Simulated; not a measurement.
# Sb2Eu2Zn2F2, PBE: a self-consistent calculation at fixed positions

Program: an electronic-structure code (development build), plane waves with its own PAW datasets. The cell is a known structure type with other elements put in, then strained and with its atoms displaced. It was generated, and needn't be a real material.

## Input

Lengths are in Å, energies in eV and positions fractional. Keys for the starting density, mixing and convergence are left out.

```yaml
crystal:
  lattice:
    - [4.452594, 0.067067, -0.086343]
    - [0.067067, 4.336515, 0.02161]
    - [-0.188935, 0.047288, 9.757229]
  atoms:
    - { symbol: Sb, position: [0.002491, 0.490219, 0.328455] }
    - { symbol: Sb, position: [0.520452, 0.001706, 0.671134] }
    - { symbol: Eu, position: [0.541972, 0.040715, 0.150416] }
    - { symbol: Eu, position: [0.036743, 0.500406, 0.866109] }
    - { symbol: Zn, position: [0.05261, 0.988722, 0.506225] }
    - { symbol: Zn, position: [0.481612, 0.520976, 0.496419] }
    - { symbol: F, position: [0.452774, 0.497479, 0.995004] }
    - { symbol: F, position: [0.005602, 0.98607, 0.02632] }
kpoints:
  mp_grid: { grid: [4, 4, 2], shift: [0.5, 0.0, 0.0] }
magnetization:
  spin_polarized: false
scf:
  occupations: { method: fermi_dirac }
  lower_state_search: "off"
hamiltonian:
  pseudopotentials: { kind: paw }
  xc: pbe
basis:
  ecutwfc: 420
```

## Result

- Free energy: -38750.1368 eV per cell, -4843.7671 eV per atom (its zero depends on the PAW datasets)
- Energy extrapolated to zero smearing: -38749.2137 eV per cell
- Valence electrons: 102
- k-points at the start of the run: 16
- Spin: not polarised

Electrons near each atom are the smooth valence density's integral over a sphere (radii in Å: Sb 1.40, Eu 1.40, Zn 1.40, F 0.96). The spheres may overlap, only waves up to 11 Å⁻¹ are summed, and the values aren't ionic charges.

| Atom | Electrons |
|---|---|
| Sb 1 | 13.20 |
| Sb 2 | 13.20 |
| Eu 3 | 14.68 |
| Eu 4 | 14.74 |
| Zn 5 | 11.21 |
| Zn 6 | 11.20 |
| F 7 | 6.72 |
| F 8 | 6.68 |

Long-wave Fourier components of the smooth valence density, as its integral over the cell times exp(-iG·r), in electrons:

| h k l | d, Å | Re | Im |
|---|---|---|---|
| 0 0 1 | 9.751 | -3.07 | -1.77 |
| 0 0 2 | 4.876 | 14.0 | -1.48 |
| 1 0 0 | 4.449 | 0.02 | -4.75 |
| 0 1 0 | 4.335 | -0.34 | -1.49 |
| 1 0 -1 | 4.108 | -1.69 | 3.54 |
| 1 0 1 | 3.989 | 4.92 | -0.29 |
| 0 1 1 | 3.977 | -4.23 | -2.42 |
| 0 1 -1 | 3.945 | 1.50 | -3.29 |
| 1 0 -2 | 3.352 | -4.57 | -39.9 |
| 0 1 2 | 3.257 | -4.20 | -35.6 |
| 0 0 3 | 3.250 | -6.28 | 1.22 |
| 1 0 2 | 3.224 | 7.33 | 24.9 |
| 0 1 -2 | 3.223 | -0.27 | 42.0 |
| 1 1 0 | 3.154 | -9.02 | 7.89 |

This state isn't known to be the ground state.
